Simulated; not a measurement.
# Ga3Bi, PBE with spin-orbit coupling: a self-consistent calculation at fixed positions

Program: an electronic-structure code (development build), plane waves with its own PAW datasets. The cell is a known structure type with other elements put in, at an estimated volume, with no exact symmetry. It was generated, and needn't be a real material.

## Input

Lengths are in Å, energies in eV and positions fractional. Keys for the starting density, mixing and convergence are left out.

```yaml
crystal:
  lattice:
    - [4.39324131, 0.01019742, 0.18647354]
    - [0.01019742, 4.36636033, -0.00152805]
    - [0.18647354, -0.00152805, 4.41085723]
  atoms:
    - { symbol: Ga, position: [0.010141, 0.503918, 0.513138] }
    - { symbol: Ga, position: [0.50702, 0.022664, 0.451312] }
    - { symbol: Ga, position: [0.456287, 0.465642, 0.004958] }
    - { symbol: Bi, position: [0.035133, 0.934203, 0.008949] }
kpoints:
  mp_grid: { grid: [4, 4, 4], shift: [0.5, 0.0, 0.5] }
magnetization:
  noncollinear: true
  spin_orbit: true
scf:
  occupations: { method: fermi_dirac }
hamiltonian:
  pseudopotentials: { kind: paw_fr }
  xc: pbe
basis:
  ecutwfc: 420
```

## Result

- Free energy: -23786.8702 eV per cell, -5946.7176 eV per atom (its zero depends on the PAW datasets)
- Energy extrapolated to zero smearing: -23786.8465 eV per cell
- Valence electrons: 54
- k-points at the start of the run: 32
- Spin: spinor wavefunctions, with every site's spin moment under 0.01 μB

Electrons near each atom are the smooth valence density's integral over a sphere (radii in Å: Ga 1.40, Bi 1.40). The spheres may overlap, only waves up to 11 Å⁻¹ are summed, and the values aren't ionic charges.

| Atom | Electrons |
|---|---|
| Ga 1 | 11.86 |
| Ga 2 | 11.88 |
| Ga 3 | 11.90 |
| Bi 4 | 12.96 |

Long-wave Fourier components of the smooth valence density, as its integral over the cell times exp(-iG·r), in electrons:

| h k l | d, Å | Re | Im |
|---|---|---|---|
| 0 0 1 | 4.399 | 0.61 | -3.28 |
| 1 0 0 | 4.381 | 0.20 | -5.46 |
| 0 1 0 | 4.366 | -0.68 | 0.77 |
| 1 0 1 | 3.244 | -1.12 | -0.81 |
| 0 1 -1 | 3.100 | -0.72 | 5.98 |
| 1 1 0 | 3.100 | -2.05 | 8.44 |
| 0 1 1 | 3.097 | -1.32 | -1.31 |
| 1 -1 0 | 3.086 | -2.58 | -4.84 |
| 1 0 -1 | 2.981 | -1.36 | -7.26 |
| 1 1 1 | 2.608 | 30.6 | 4.19 |
| 1 -1 1 | 2.601 | 29.3 | -1.76 |
| 1 1 -1 | 2.466 | 28.1 | 1.69 |
| 1 -1 -1 | 2.457 | 29.0 | -3.96 |
| 0 0 2 | 2.200 | 26.0 | 2.00 |

This state isn't known to be the ground state.
